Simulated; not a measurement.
# CoB5Lu, r2SCAN +U: a self-consistent calculation at fixed positions

Program: an electronic-structure code (development build), plane waves with its own PAW datasets. The cell is a known structure type with other elements put in, at an estimated volume. It was generated, and needn't be a real material.

## Input

Lengths are in Å, energies in eV and positions fractional. Keys for the starting density, mixing and convergence are left out.

```yaml
crystal:
  lattice:
    - [3.472666, 0.0, 0.0]
    - [0.0, 3.472666, 0.0]
    - [0.0, 0.0, 5.515831]
  atoms:
    - { symbol: Co, position: [0.0, 0.0, 0.5] }
    - { symbol: B, position: [0.5, 0.5, 0.0] }
    - { symbol: Lu, position: [0.0, 0.0, 0.0] }
    - { symbol: B, position: [0.0, 0.5, 0.3082] }
    - { symbol: B, position: [0.5, 0.0, 0.3082] }
    - { symbol: B, position: [0.0, 0.5, 0.6918] }
    - { symbol: B, position: [0.5, 0.0, 0.6918] }
kpoints:
  mp_grid: { grid: [5, 5, 3], shift: [0.0, 0.0, 0.0] }
magnetization:
  spin_polarized: false
scf:
  occupations: { method: fermi_dirac }
  lower_state_search: "off"
hamiltonian:
  pseudopotentials: { kind: paw }
  xc: r2scan
  hubbard:
    projectors: all-electron-ortho-atomic
    sites: [{ species: Lu, l: f, u_eff: 1.33 }]
basis:
  ecutwfc: 500
```

## Result

- Free energy: -20655.1545 eV per cell, -2950.7364 eV per atom (its zero depends on the PAW datasets)
- Energy extrapolated to zero smearing: -20655.1309 eV per cell
- Valence electrons: 57
- k-points at the start of the run: 12
- Spin: not polarised

Electrons near each atom are the smooth valence density's integral over a sphere (radii in Å: Co 1.39, B 1.15, Lu 1.40). The spheres may overlap, only waves up to 11 Å⁻¹ are summed, and the values aren't ionic charges.

| Atom | Electrons |
|---|---|
| Co 1 | 18.20 |
| B 2 | 2.57 |
| Lu 3 | 23.70 |
| B 4 | 2.75 |
| B 5 | 2.75 |
| B 6 | 2.75 |
| B 7 | 2.75 |

Eigenvalues of the Hubbard occupation matrices (for one spin):

- Lu 3 4f: 0.98 0.99 0.99 0.99 1.00 1.00 1.00

Long-wave Fourier components of the smooth valence density, as its integral over the cell times exp(-iG·r), in electrons:

| h k l | d, Å | Re | Im |
|---|---|---|---|
| 0 0 1 | 5.516 | 5.63 | 0.00 |
| 0 1 0 | 3.473 | 30.7 | 0.00 |
| 1 0 0 | 3.473 | 30.7 | 0.00 |
| 0 1 1 | 2.939 | 3.25 | 0.00 |
| 0 1 -1 | 2.939 | 3.25 | 0.00 |
| 1 0 1 | 2.939 | 3.25 | 0.00 |
| 1 0 -1 | 2.939 | 3.25 | 0.00 |
| 0 0 2 | 2.758 | 26.3 | 0.00 |
| 1 1 0 | 2.455 | 23.6 | 0.00 |
| 1 -1 0 | 2.455 | 23.6 | 0.00 |
| 1 1 1 | 2.243 | 5.07 | 0.00 |
| 1 1 -1 | 2.243 | 5.07 | 0.00 |
| 1 -1 1 | 2.243 | 5.07 | 0.00 |
| 1 -1 -1 | 2.243 | 5.07 | 0.00 |

This state isn't known to be the ground state.
